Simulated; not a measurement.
# Bi2Mn2, BLYP: a self-consistent calculation at fixed positions

Program: an electronic-structure code (development build), plane waves with its own PAW datasets. The cell is a crystal's, with a point defect. It was generated, and needn't be a real material.

## Input

Lengths are in Å, energies in eV and positions fractional. Keys for the starting density, mixing and convergence are left out.

```yaml
crystal:
  lattice:
    - [4.311165, 0.202188, -0.059074]
    - [-1.980483, 3.630123, 0.002442]
    - [-0.084077, -0.044529, 6.062542]
  atoms:
    - { symbol: Bi, position: [0.955422, 0.964481, 0.96877] }
    - { symbol: Mn, position: [0.009049, 0.012897, 0.490413] }
    - { symbol: Mn, position: [0.333995, 0.685389, 0.232616] }
    - { symbol: Bi, position: [0.665688, 0.324243, 0.756607] }
kpoints:
  mp_grid: { grid: [5, 5, 3], shift: [0.0, 0.0, 0.0] }
magnetization:
  spin_polarized: false
scf:
  occupations: { method: fermi_dirac }
  lower_state_search: "off"
hamiltonian:
  pseudopotentials: { kind: paw }
  xc: blyp
basis:
  ecutwfc: 420
```

## Result

- Free energy: -32655.5622 eV per cell, -8163.8906 eV per atom (its zero depends on the PAW datasets)
- Energy extrapolated to zero smearing: -32655.3730 eV per cell
- Valence electrons: 60
- k-points at the start of the run: 38
- Spin: not polarised

Electrons near each atom are the smooth valence density's integral over a sphere (radii in Å: Bi 1.40, Mn 1.40). The spheres may overlap, only waves up to 11 Å⁻¹ are summed, and the values aren't ionic charges.

| Atom | Electrons |
|---|---|
| Bi 1 | 13.13 |
| Mn 2 | 14.12 |
| Mn 3 | 14.04 |
| Bi 4 | 13.07 |

Long-wave Fourier components of the smooth valence density, as its integral over the cell times exp(-iG·r), in electrons:

| h k l | d, Å | Re | Im |
|---|---|---|---|
| 0 0 1 | 6.060 | 0.67 | 0.61 |
| 1 0 0 | 3.880 | 10.4 | 0.39 |
| 0 1 0 | 3.719 | 12.1 | 3.29 |
| 1 -1 0 | 3.578 | 8.86 | 2.16 |
| 1 0 -1 | 3.314 | 13.9 | 0.19 |
| 1 0 1 | 3.223 | -20.7 | 4.29 |
| 0 1 -1 | 3.188 | -20.2 | 2.07 |
| 0 1 1 | 3.152 | 13.5 | 4.86 |
| 1 -1 -1 | 3.103 | -18.7 | -1.98 |
| 1 -1 1 | 3.060 | 11.6 | 3.64 |
| 0 0 2 | 3.030 | -0.35 | 2.73 |
| 1 0 -2 | 2.425 | 24.4 | -0.60 |
| 0 1 -2 | 2.364 | 18.0 | -5.92 |
| 1 0 2 | 2.353 | 18.3 | 7.24 |

This state isn't known to be the ground state.
